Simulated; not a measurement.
# O4Ag2Ga2, PBEsol: a self-consistent calculation at fixed positions

Program: an electronic-structure code (development build), plane waves with its own PAW datasets. The cell matches entry 1509345 of the Crystallography Open Database, at 0.998 times its volume per atom.

## Input

Lengths are in Å, energies in eV and positions fractional. Keys for the starting density, mixing and convergence are left out.

```yaml
crystal:
  lattice:
    - [3.02807977, 0.0, 0.0]
    - [-1.51403988, 2.62239741, 0.0]
    - [0.0, 0.0, 12.35891383]
  atoms:
    - { symbol: O, position: [0.3333, 0.6667, 0.0804] }
    - { symbol: O, position: [0.6666, 0.3333, 0.5804] }
    - { symbol: O, position: [0.3333, 0.6667, 0.4196] }
    - { symbol: O, position: [0.6667, 0.3334, 0.9196] }
    - { symbol: Ag, position: [0.3333, 0.6667, 0.25] }
    - { symbol: Ag, position: [0.6666, 0.3333, 0.75] }
    - { symbol: Ga, position: [0.0, 0.0, 0.0] }
    - { symbol: Ga, position: [0.0, 0.0, 0.5] }
kpoints:
  mp_grid: { grid: [7, 7, 2], shift: [0.0, 0.0, 0.0] }
magnetization:
  spin_polarized: false
scf:
  occupations: { method: fermi_dirac }
  lower_state_search: "off"
hamiltonian:
  pseudopotentials: { kind: paw }
  xc: pbesol
basis:
  ecutwfc: 420
```

## Result

- Free energy: -24774.3592 eV per cell, -3096.7949 eV per atom (its zero depends on the PAW datasets)
- Energy extrapolated to zero smearing: -24774.3576 eV per cell
- Valence electrons: 88
- k-points at the start of the run: 50
- Spin: not polarised

Electrons near each atom are the smooth valence density's integral over a sphere (radii in Å: O 0.95, Ag 1.40, Ga 1.40). The spheres may overlap, only waves up to 11 Å⁻¹ are summed, and the values aren't ionic charges.

| Atom | Electrons |
|---|---|
| O 1 | 5.70 |
| O 2 | 5.70 |
| O 3 | 5.70 |
| O 4 | 5.70 |
| Ag 5 | 18.13 |
| Ag 6 | 18.13 |
| Ga 7 | 12.79 |
| Ga 8 | 12.79 |

Long-wave Fourier components of the smooth valence density, as the integral over the cell of the density times exp(-iG·r), in electrons:

| h k l | d, Å | Re | Im |
|---|---|---|---|
| 0 0 2 | 6.179 | 1.09 | 0.00 |
| 0 0 4 | 3.090 | 36.2 | 0.00 |
| 0 1 0 | 2.622 | -2.66 | 0.00 |
| 1 0 0 | 2.622 | -2.66 | 0.00 |
| 1 -1 0 | 2.622 | -2.66 | -0.01 |
| 0 1 1 | 2.565 | 25.8 | 0.00 |
| 0 1 -1 | 2.565 | -25.8 | 0.00 |
| 1 0 1 | 2.565 | -25.8 | -0.01 |
| 1 0 -1 | 2.565 | 25.8 | 0.01 |
| 1 -1 1 | 2.565 | 25.8 | 0.01 |
| 1 -1 -1 | 2.565 | -25.8 | -0.01 |
| 0 1 2 | 2.414 | 22.3 | 0.00 |
| 0 1 -2 | 2.414 | 22.3 | 0.00 |
| 1 0 2 | 2.414 | 22.3 | 0.00 |

This state isn't known to be the ground state.
